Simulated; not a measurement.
# PbCs2Cl6, PBE: a self-consistent calculation at fixed positions

Program: an electronic-structure code (development build), plane waves with its own PAW datasets. The cell is a known structure type with other elements put in, at an estimated volume. It was generated, and needn't be a real material.

## Input

Lengths are in Å, energies in eV and positions fractional. Keys for the starting density, mixing and convergence are left out.

```yaml
crystal:
  lattice:
    - [0.0, 5.145165, 5.145165]
    - [5.145165, 0.0, 5.145165]
    - [5.145165, 5.145165, 0.0]
  atoms:
    - { symbol: Pb, position: [0.0, 0.0, 0.0], spin: 0.1111 }
    - { symbol: Cs, position: [0.25, 0.25, 0.25], spin: 0.1111 }
    - { symbol: Cs, position: [0.75, 0.75, 0.75], spin: 0.1111 }
    - { symbol: Cl, position: [0.755, 0.245, 0.245], spin: 0.1111 }
    - { symbol: Cl, position: [0.245, 0.755, 0.245], spin: 0.1111 }
    - { symbol: Cl, position: [0.245, 0.755, 0.755], spin: 0.1111 }
    - { symbol: Cl, position: [0.755, 0.245, 0.755], spin: 0.1111 }
    - { symbol: Cl, position: [0.245, 0.245, 0.755], spin: 0.1111 }
    - { symbol: Cl, position: [0.755, 0.755, 0.245], spin: 0.1111 }
kpoints:
  mp_grid: { grid: [3, 3, 3], shift: [0.0, 0.0, 0.0] }
magnetization:
  spin_polarized: true
scf:
  occupations: { method: fermi_dirac, width: 0.0401 }
hamiltonian:
  pseudopotentials: { kind: paw }
  xc: pbe
basis:
  ecutwfc: 420
total_charge: -1.0
```

## Result

- Free energy: -29731.9322 eV per cell, -3303.5480 eV per atom (its zero depends on the PAW datasets)
- Energy extrapolated to zero smearing: -29731.9245 eV per cell
- Valence electrons: 75
- k-points at the start of the run: 4
- Spin: collinear, with every site's spin moment under 0.01 μB

Electrons near each atom are the smooth valence density's integral over a sphere (radii in Å: Pb 1.40, Cs 1.40, Cl 1.28). The spheres may overlap, only waves up to 11 Å⁻¹ are summed, and the values aren't ionic charges.

| Atom | Electrons |
|---|---|
| Pb 1 | 12.19 |
| Cs 2 | 6.71 |
| Cs 3 | 6.71 |
| Cl 4 | 6.26 |
| Cl 5 | 6.26 |
| Cl 6 | 6.26 |
| Cl 7 | 6.26 |
| Cl 8 | 6.26 |
| Cl 9 | 6.26 |

Long-wave Fourier components of the smooth valence density, as its integral over the cell times exp(-iG·r), in electrons:

| h k l | d, Å | Re | Im |
|---|---|---|---|
| 0 0 1 | 5.941 | 12.6 | 0.00 |
| 0 1 0 | 5.941 | 12.6 | 0.00 |
| 1 0 0 | 5.941 | 12.6 | 0.00 |
| 1 1 1 | 5.941 | 12.6 | 0.00 |
| 0 1 1 | 5.145 | 10.3 | 0.00 |
| 1 0 1 | 5.145 | 10.3 | 0.00 |
| 1 1 0 | 5.145 | 10.3 | 0.00 |
| 0 1 -1 | 3.638 | 8.19 | 0.00 |
| 1 0 -1 | 3.638 | 8.19 | 0.00 |
| 1 1 2 | 3.638 | 8.19 | 0.00 |
| 1 2 1 | 3.638 | 8.19 | 0.00 |
| 1 -1 0 | 3.638 | 8.19 | 0.00 |
| 2 1 1 | 3.638 | 8.19 | 0.00 |
| 0 1 2 | 3.103 | 7.45 | 0.00 |

This state isn't known to be the ground state.
